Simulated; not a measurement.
# FeIr, PBE: a self-consistent calculation at fixed positions

Program: an electronic-structure code (development build), plane waves with its own PAW datasets. The cell is a known structure type with other elements put in, then strained and with its atoms displaced. It was generated, and needn't be a real material.

## Input

Lengths are in Å, energies in eV and positions fractional. Keys for the starting density, mixing and convergence are left out.

```yaml
crystal:
  lattice:
    - [3.156972, 0.044823, 0.035522]
    - [0.044823, 3.113577, 0.053097]
    - [0.035522, 0.053097, 3.260461]
  atoms:
    - { symbol: Fe, position: [0.394518, 0.486036, 0.46308] }
    - { symbol: Ir, position: [0.078957, 0.016297, 0.933623] }
kpoints:
  mp_grid: { grid: [6, 6, 6], shift: [0.5, 0.5, 0.5] }
magnetization:
  spin_polarized: false
scf:
  occupations: { method: fermi_dirac }
  lower_state_search: "off"
hamiltonian:
  pseudopotentials: { kind: paw }
  xc: pbe
basis:
  ecutwfc: 420
```

## Result

- Free energy: -16413.9946 eV per cell, -8206.9973 eV per atom (its zero depends on the PAW datasets)
- Energy extrapolated to zero smearing: -16413.8901 eV per cell
- Valence electrons: 33
- k-points at the start of the run: 108
- Spin: not polarised

Electrons near each atom are the smooth valence density's integral over a sphere (radii in Å: Fe 1.40, Ir 1.40). The spheres may overlap, only waves up to 11 Å⁻¹ are summed, and the values aren't ionic charges.

| Atom | Electrons |
|---|---|
| Fe 1 | 15.81 |
| Ir 2 | 15.84 |

Long-wave Fourier components of the smooth valence density, as its integral over the cell times exp(-iG·r), in electrons:

| h k l | d, Å | Re | Im |
|---|---|---|---|
| 0 0 1 | 3.259 | -1.86 | 1.60 |
| 1 0 0 | 3.155 | -0.12 | -12.3 |
| 0 1 0 | 3.111 | -1.41 | -2.08 |
| 1 0 1 | 2.292 | 12.9 | 6.80 |
| 0 1 1 | 2.288 | 15.7 | 5.15 |
| 1 1 0 | 2.247 | 12.4 | 2.46 |
| 1 0 -1 | 2.243 | 12.6 | -1.53 |
| 0 1 -1 | 2.214 | 14.9 | -4.65 |
| 1 -1 0 | 2.185 | 13.7 | 2.41 |
| 1 1 1 | 1.885 | 0.61 | -7.48 |
| 1 -1 -1 | 1.822 | -3.90 | -5.99 |
| 1 1 -1 | 1.817 | -4.09 | -7.74 |
| 1 -1 1 | 1.808 | -0.58 | -5.30 |
| 0 0 2 | 1.629 | 8.41 | 5.68 |

This state isn't known to be the ground state.
